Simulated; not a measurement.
# S4Tb2Li2, r2SCAN: a self-consistent calculation at fixed positions

Program: an electronic-structure code (development build), plane waves with its own PAW datasets. The cell is a known structure type with other elements put in, at an estimated volume. It was generated, and needn't be a real material.

## Input

Lengths are in Å, energies in eV and positions fractional. Keys for the starting density, mixing and convergence are left out.

```yaml
crystal:
  lattice:
    - [7.70558977, 0.0, 0.0]
    - [-1.92639694, 3.33661863, 0.0]
    - [-1.92639694, 1.11220588, 6.5691332]
  atoms:
    - { symbol: S, position: [0.13, 0.74, 0.78], spin: 0.0 }
    - { symbol: S, position: [0.63, 0.74, 0.78], spin: 0.0 }
    - { symbol: S, position: [0.37, 0.26, 0.22], spin: 0.0 }
    - { symbol: S, position: [0.87, 0.26, 0.22], spin: 0.0 }
    - { symbol: Tb, position: [0.0, 0.0, 0.0], spin: 6.0 }
    - { symbol: Tb, position: [0.5, 0.0, 0.0], spin: -6.0 }
    - { symbol: Li, position: [0.25, 0.5, 0.5], spin: 0.0 }
    - { symbol: Li, position: [0.75, 0.5, 0.5], spin: 0.0 }
kpoints:
  mp_grid: { grid: [3, 6, 3], shift: [0.5, 0.5, 0.5] }
magnetization:
  spin_polarized: true
scf:
  occupations: { method: fermi_dirac }
hamiltonian:
  pseudopotentials: { kind: paw }
  xc: r2scan
basis:
  ecutwfc: 500
```

## Result

- Free energy: -23963.6179 eV per cell, -2995.4522 eV per atom (its zero depends on the PAW datasets)
- Energy extrapolated to zero smearing: -23963.6150 eV per cell
- Valence electrons: 68
- k-points at the start of the run: 27
- Spin: collinear
- Total spin moment of the cell: about 0.0 μB

Electrons near each atom are the smooth valence density's integral over a sphere (radii in Å: S 1.32, Tb 1.40, Li 1.40). The spheres may overlap, only waves up to 11 Å⁻¹ are summed, and the values aren't ionic charges. The spin moments are the program's own, from other spheres that don't overlap.

| Atom | Electrons | Spin moment, μB |
|---|---|---|
| S 1 | 5.49 | 0.00 |
| S 2 | 5.49 | 0.00 |
| S 3 | 5.49 | 0.00 |
| S 4 | 5.49 | 0.00 |
| Tb 5 | 16.84 | 5.92 |
| Tb 6 | 16.84 | -5.92 |
| Li 7 | 2.33 | 0.00 |
| Li 8 | 2.33 | 0.00 |

Long-wave Fourier components of the smooth valence density, as its integral over the cell times exp(-iG·r), in electrons:

| h k l | d, Å | Re | Im |
|---|---|---|---|
| 0 0 1 | 6.569 | 32.1 | 0.00 |
| 2 0 0 | 3.290 | 20.0 | 0.00 |
| 0 1 0 | 3.290 | 20.0 | 0.00 |
| 2 -1 -1 | 3.290 | 20.0 | 0.00 |
| 0 0 2 | 3.285 | 16.8 | 0.00 |
| 2 0 -1 | 3.160 | 15.9 | 0.00 |
| 0 1 1 | 3.160 | 15.9 | 0.00 |
| 2 -1 0 | 3.160 | 15.9 | 0.00 |
| 2 0 1 | 2.763 | 33.9 | 0.00 |
| 0 1 -1 | 2.763 | 33.9 | 0.00 |
| 2 -1 -2 | 2.763 | 33.9 | 0.00 |
| 2 0 -2 | 2.547 | 14.2 | 0.00 |
| 0 1 2 | 2.547 | 14.2 | 0.00 |
| 2 -1 1 | 2.547 | 14.2 | 0.00 |

This state isn't known to be the ground state. An open f shell has many self-consistent states, and a run often ends in a higher one.
